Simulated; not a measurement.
# Mg8Sb7Sr4, a composed functional: a self-consistent calculation at fixed positions

Program: an electronic-structure code (development build), plane waves with its own PAW datasets. The cell is a crystal's, with a point defect. It was generated, and needn't be a real material.

## Input

Lengths are in Å, energies in eV and positions fractional. Keys for the starting density, mixing and convergence are left out.

```yaml
crystal:
  lattice:
    - [7.626285, 4.066881, 0.13767]
    - [-5.238345, 8.400768, 0.043759]
    - [0.096451, 0.097775, 7.773203]
  atoms:
    - { symbol: Mg, position: [0.181664, 0.223275, 0.628634] }
    - { symbol: Mg, position: [0.168533, 0.748775, 0.572609] }
    - { symbol: Mg, position: [0.687104, 0.997131, 0.577283] }
    - { symbol: Mg, position: [0.63554, 0.500281, 0.603407] }
    - { symbol: Mg, position: [0.367198, 0.495881, 0.36724] }
    - { symbol: Mg, position: [0.303684, 0.016535, 0.377484] }
    - { symbol: Mg, position: [0.81545, 0.216663, 0.387381] }
    - { symbol: Mg, position: [0.85103, 0.763169, 0.35587] }
    - { symbol: Sb, position: [0.172285, 0.262207, 0.265989] }
    - { symbol: Sb, position: [0.672116, 0.025303, 0.246802] }
    - { symbol: Sb, position: [0.658152, 0.519595, 0.268792] }
    - { symbol: Sb, position: [0.334732, 0.467922, 0.759591] }
    - { symbol: Sb, position: [0.344807, 0.993944, 0.74208] }
    - { symbol: Sb, position: [0.808029, 0.259618, 0.723961] }
    - { symbol: Sb, position: [0.825421, 0.76722, 0.735318] }
    - { symbol: Sr, position: [0.027175, 0.010794, 0.980372] }
    - { symbol: Sr, position: [0.005361, 0.495057, 0.009965] }
    - { symbol: Sr, position: [0.504659, 0.272068, 0.02031] }
    - { symbol: Sr, position: [0.510458, 0.760036, 0.026268] }
kpoints:
  mp_grid: { grid: [2, 2, 3], shift: [0.5, 0.0, 0.0] }
magnetization:
  spin_polarized: false
scf:
  occupations: { method: fermi_dirac }
  lower_state_search: "off"
hamiltonian:
  pseudopotentials: { kind: paw }
  xc: { exchange: r2scan, correlation: pbe }
basis:
  ecutwfc: 500
```

## Result

- Free energy: -75133.4436 eV per cell, -3954.3918 eV per atom (its zero depends on the PAW datasets)
- Energy extrapolated to zero smearing: -75133.3730 eV per cell
- Valence electrons: 225
- k-points at the start of the run: 6
- Spin: not polarised

Electrons near each atom are the smooth valence density's integral over a sphere (radii in Å: Mg 1.40, Sb 1.40, Sr 1.40). The spheres may overlap, only waves up to 11 Å⁻¹ are summed, and the values aren't ionic charges.

| Atom | Electrons |
|---|---|
| Mg 1 | 8.79 |
| Mg 2 | 8.60 |
| Mg 3 | 8.91 |
| Mg 4 | 8.86 |
| Mg 5 | 8.87 |
| Mg 6 | 8.74 |
| Mg 7 | 9.01 |
| Mg 8 | 8.71 |
| Sb 9 | 13.21 |
| Sb 10 | 13.33 |
| Sb 11 | 13.32 |
| Sb 12 | 13.19 |
| Sb 13 | 13.18 |
| Sb 14 | 13.19 |
| Sb 15 | 13.14 |
| Sr 16 | 7.94 |
| Sr 17 | 7.91 |
| Sr 18 | 7.97 |
| Sr 19 | 7.93 |

Long-wave Fourier components of the smooth valence density, as its integral over the cell times exp(-iG·r), in electrons:

| h k l | d, Å | Re | Im |
|---|---|---|---|
| 0 1 0 | 9.877 | 3.33 | -18.7 |
| 1 0 0 | 8.619 | -12.7 | 12.0 |
| 0 0 1 | 7.770 | -28.2 | 5.89 |
| 1 -1 0 | 6.724 | 21.5 | 3.56 |
| 1 1 0 | 6.287 | -5.40 | 0.31 |
| 0 1 1 | 6.139 | -12.2 | 2.68 |
| 0 1 -1 | 6.075 | 4.02 | -0.97 |
| 1 0 1 | 5.870 | 11.0 | 1.77 |
| 1 0 -1 | 5.678 | -10.8 | -9.74 |
| 1 -1 1 | 5.132 | 5.89 | -6.12 |
| 1 -1 -1 | 5.038 | -9.72 | 10.6 |
| 1 1 1 | 4.964 | -9.10 | 5.93 |
| 0 2 0 | 4.939 | 12.1 | 1.24 |
| 1 1 -1 | 4.814 | -3.89 | -8.55 |

This state isn't known to be the ground state.
